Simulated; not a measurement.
# CeB2Cr2C, r2SCAN: a self-consistent calculation at fixed positions

Program: an electronic-structure code (development build), plane waves with its own PAW datasets. The cell is a known structure type with other elements put in, at an estimated volume. It was generated, and needn't be a real material.

## Input

Lengths are in Å, energies in eV and positions fractional. Keys for the starting density, mixing and convergence are left out.

```yaml
crystal:
  lattice:
    - [3.75826317, 0.0, 0.0]
    - [0.0, 3.75826317, 0.0]
    - [0.0, 0.0, 4.95015866]
  atoms:
    - { symbol: Ce, position: [0.0, 0.0, 0.0] }
    - { symbol: B, position: [0.5, 0.5, 0.224] }
    - { symbol: B, position: [0.5, 0.5, 0.776] }
    - { symbol: Cr, position: [0.0, 0.5, 0.5] }
    - { symbol: Cr, position: [0.5, 0.0, 0.5] }
    - { symbol: C, position: [0.0, 0.0, 0.5] }
kpoints:
  mp_grid: { grid: [5, 5, 4], shift: [0.5, 0.5, 0.0] }
magnetization:
  spin_polarized: false
scf:
  occupations: { method: fermi_dirac }
  lower_state_search: standard
hamiltonian:
  pseudopotentials: { kind: paw }
  xc: r2scan
basis:
  ecutwfc: 500
```

## Result

- Free energy: -13920.5519 eV per cell, -2320.0920 eV per atom (its zero depends on the PAW datasets)
- Energy extrapolated to zero smearing: -13920.4743 eV per cell
- Valence electrons: 50
- k-points at the start of the run: 18
- Spin: not polarised

Electrons near each atom are the smooth valence density's integral over a sphere (radii in Å: Ce 1.40, B 1.15, Cr 1.40, C 1.06). The spheres may overlap, only waves up to 11 Å⁻¹ are summed, and the values aren't ionic charges.

| Atom | Electrons |
|---|---|
| Ce 1 | 9.45 |
| B 2 | 2.67 |
| B 3 | 2.67 |
| Cr 4 | 14.39 |
| Cr 5 | 14.39 |
| C 6 | 4.32 |

Long-wave Fourier components of the smooth valence density, as its integral over the cell times exp(-iG·r), in electrons:

| h k l | d, Å | Re | Im |
|---|---|---|---|
| 0 0 1 | 4.950 | -18.2 | 0.00 |
| 0 1 0 | 3.758 | 5.51 | 0.00 |
| 1 0 0 | 3.758 | 5.51 | 0.00 |
| 0 1 1 | 2.993 | 1.68 | 0.00 |
| 0 1 -1 | 2.993 | 1.68 | 0.00 |
| 1 0 1 | 2.993 | 1.68 | 0.00 |
| 1 0 -1 | 2.993 | 1.68 | 0.00 |
| 1 1 0 | 2.658 | -9.37 | 0.00 |
| 1 -1 0 | 2.658 | -9.37 | 0.00 |
| 0 0 2 | 2.475 | 19.1 | 0.00 |
| 1 1 1 | 2.341 | 16.5 | 0.00 |
| 1 1 -1 | 2.341 | 16.5 | 0.00 |
| 1 -1 1 | 2.341 | 16.5 | 0.00 |
| 1 -1 -1 | 2.341 | 16.5 | 0.00 |

This state isn't known to be the ground state.
